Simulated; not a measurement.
# Sb2Zn2Rb2, PBE: a self-consistent calculation at fixed positions

Program: an electronic-structure code (development build), plane waves with its own PAW datasets. The cell is a known structure type with other elements put in, then strained and with its atoms displaced. It was generated, and needn't be a real material.

## Input

Lengths are in Å, energies in eV and positions fractional. Keys for the starting density, mixing and convergence are left out.

```yaml
crystal:
  lattice:
    - [2.2431, 3.843754, -0.000836]
    - [-2.198814, 3.818186, -0.014596]
    - [0.034115, -0.022089, 10.903211]
  atoms:
    - { symbol: Sb, position: [0.308142, 0.370141, 0.248127] }
    - { symbol: Sb, position: [0.674884, 0.693296, 0.752085] }
    - { symbol: Zn, position: [0.310105, 0.328227, 0.740828] }
    - { symbol: Zn, position: [0.66536, 0.68578, 0.243069] }
    - { symbol: Rb, position: [0.972429, 0.990485, 0.005041] }
    - { symbol: Rb, position: [0.004984, 0.993948, 0.497021] }
kpoints:
  mp_grid: { grid: [5, 5, 2], shift: [0.5, 0.5, 0.5] }
magnetization:
  spin_polarized: false
scf:
  occupations: { method: fermi_dirac }
  lower_state_search: "off"
hamiltonian:
  pseudopotentials: { kind: paw }
  xc: pbe
basis:
  ecutwfc: 420
```

## Result

- Free energy: -26143.6053 eV per cell, -4357.2676 eV per atom (its zero depends on the PAW datasets)
- Energy extrapolated to zero smearing: -26143.6045 eV per cell
- Valence electrons: 72
- k-points at the start of the run: 25
- Spin: not polarised

Electrons near each atom are the smooth valence density's integral over a sphere (radii in Å: Sb 1.40, Zn 1.40, Rb 1.40). The spheres may overlap, only waves up to 11 Å⁻¹ are summed, and the values aren't ionic charges.

| Atom | Electrons |
|---|---|
| Sb 1 | 13.32 |
| Sb 2 | 13.31 |
| Zn 3 | 11.39 |
| Zn 4 | 11.37 |
| Rb 5 | 7.48 |
| Rb 6 | 7.49 |

Long-wave Fourier components of the smooth valence density, as the integral over the cell of the density times exp(-iG·r), in electrons:

| h k l | d, Å | Re | Im |
|---|---|---|---|
| 0 0 1 | 10.903 | 0.19 | -0.41 |
| 0 0 2 | 5.452 | -32.7 | -2.29 |
| 1 0 0 | 3.862 | -6.24 | -0.34 |
| 1 1 0 | 3.831 | -12.9 | 2.66 |
| 0 1 0 | 3.824 | -8.43 | 3.12 |
| 1 0 1 | 3.644 | -2.51 | 1.91 |
| 1 0 -1 | 3.636 | 2.12 | 1.89 |
| 0 0 3 | 3.634 | -0.39 | -0.71 |
| 1 1 -1 | 3.619 | -2.63 | 3.62 |
| 0 1 -1 | 3.616 | 0.51 | -1.48 |
| 1 1 1 | 3.610 | 2.25 | -2.75 |
| 0 1 1 | 3.600 | -0.57 | 3.45 |
| 1 0 2 | 3.156 | 23.3 | 2.19 |
| 1 0 -2 | 3.146 | 24.5 | 0.98 |

This state isn't known to be the ground state.
